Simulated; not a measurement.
# N2H12B2, PBE: a self-consistent calculation at fixed positions

Program: an electronic-structure code (development build), plane waves with its own PAW datasets. The cell is strained, with displaced atoms. It was generated, and needn't be a real material.

## Input

Lengths are in Å, energies in eV and positions fractional. Keys for the starting density, mixing and convergence are left out.

```yaml
crystal:
  lattice:
    - [5.425825, 0.02172, -0.006427]
    - [0.019675, 4.891193, 0.004755]
    - [-0.00594, 0.004852, 4.979897]
  atoms:
    - { symbol: "N", position: [0.003764, 0.241645, 0.309785] }
    - { symbol: "N", position: [0.508931, 0.736688, 0.793685] }
    - { symbol: H, position: [0.025169, 0.432331, 0.318066] }
    - { symbol: H, position: [0.501291, 0.544223, 0.845104] }
    - { symbol: H, position: [0.124365, 0.136798, 0.399279] }
    - { symbol: H, position: [0.366486, 0.828467, 0.886559] }
    - { symbol: H, position: [0.882435, 0.171709, 0.397838] }
    - { symbol: H, position: [0.658388, 0.871681, 0.896122] }
    - { symbol: B, position: [0.995125, 0.170819, 0.005107] }
    - { symbol: B, position: [0.495747, 0.818746, 0.502159] }
    - { symbol: H, position: [0.007215, 0.946857, 0.935563] }
    - { symbol: H, position: [0.519644, 0.043953, 0.418391] }
    - { symbol: H, position: [0.18749, 0.263173, 0.876372] }
    - { symbol: H, position: [0.311379, 0.72088, 0.377721] }
    - { symbol: H, position: [0.815856, 0.264621, 0.916437] }
    - { symbol: H, position: [0.678728, 0.753826, 0.42267] }
kpoints:
  mp_grid: { grid: [4, 4, 4], shift: [0.0, 0.5, 0.5] }
magnetization:
  spin_polarized: false
scf:
  occupations: { method: fermi_dirac }
  lower_state_search: "off"
hamiltonian:
  pseudopotentials: { kind: paw }
  xc: pbe
basis:
  ecutwfc: 420
```

## Result

- Free energy: -1271.8566 eV per cell, -79.4910 eV per atom (its zero depends on the PAW datasets)
- Energy extrapolated to zero smearing: -1271.8566 eV per cell
- Valence electrons: 28
- k-points at the start of the run: 32
- Spin: not polarised

Electrons near each atom are the smooth valence density's integral over a sphere (radii in Å: N 1.02, H 0.66, B 1.15). The spheres may overlap, only waves up to 11 Å⁻¹ are summed, and the values aren't ionic charges.

| Atom | Electrons |
|---|---|
| N 1 | 5.93 |
| N 2 | 5.58 |
| H 3 | 1.10 |
| H 4 | 1.02 |
| H 5 | 1.12 |
| H 6 | 0.99 |
| H 7 | 1.31 |
| H 8 | 0.71 |
| B 9 | 3.81 |
| B 10 | 3.97 |
| H 11 | 0.83 |
| H 12 | 0.80 |
| H 13 | 0.73 |
| H 14 | 0.75 |
| H 15 | 0.83 |
| H 16 | 0.87 |

Long-wave Fourier components of the smooth valence density, as its integral over the cell times exp(-iG·r), in electrons:

| h k l | d, Å | Re | Im |
|---|---|---|---|
| 1 0 0 | 5.426 | 0.14 | 0.12 |
| 0 0 1 | 4.980 | -0.37 | 0.00 |
| 0 1 0 | 4.891 | 3.60 | -0.03 |
| 1 0 -1 | 3.673 | 2.13 | 8.16 |
| 1 0 1 | 3.664 | 1.39 | -7.74 |
| 1 1 0 | 3.647 | 0.55 | -13.4 |
| 1 -1 0 | 3.618 | 0.90 | 13.9 |
| 0 1 1 | 3.493 | -7.25 | -1.47 |
| 0 1 -1 | 3.486 | 6.95 | -0.40 |
| 1 1 -1 | 2.943 | 2.49 | -0.06 |
| 1 1 1 | 2.942 | 2.48 | 1.12 |
| 1 -1 -1 | 2.932 | 1.88 | -1.86 |
| 1 -1 1 | 2.923 | 2.26 | 0.62 |
| 2 0 0 | 2.713 | 8.99 | -0.71 |

This state isn't known to be the ground state.
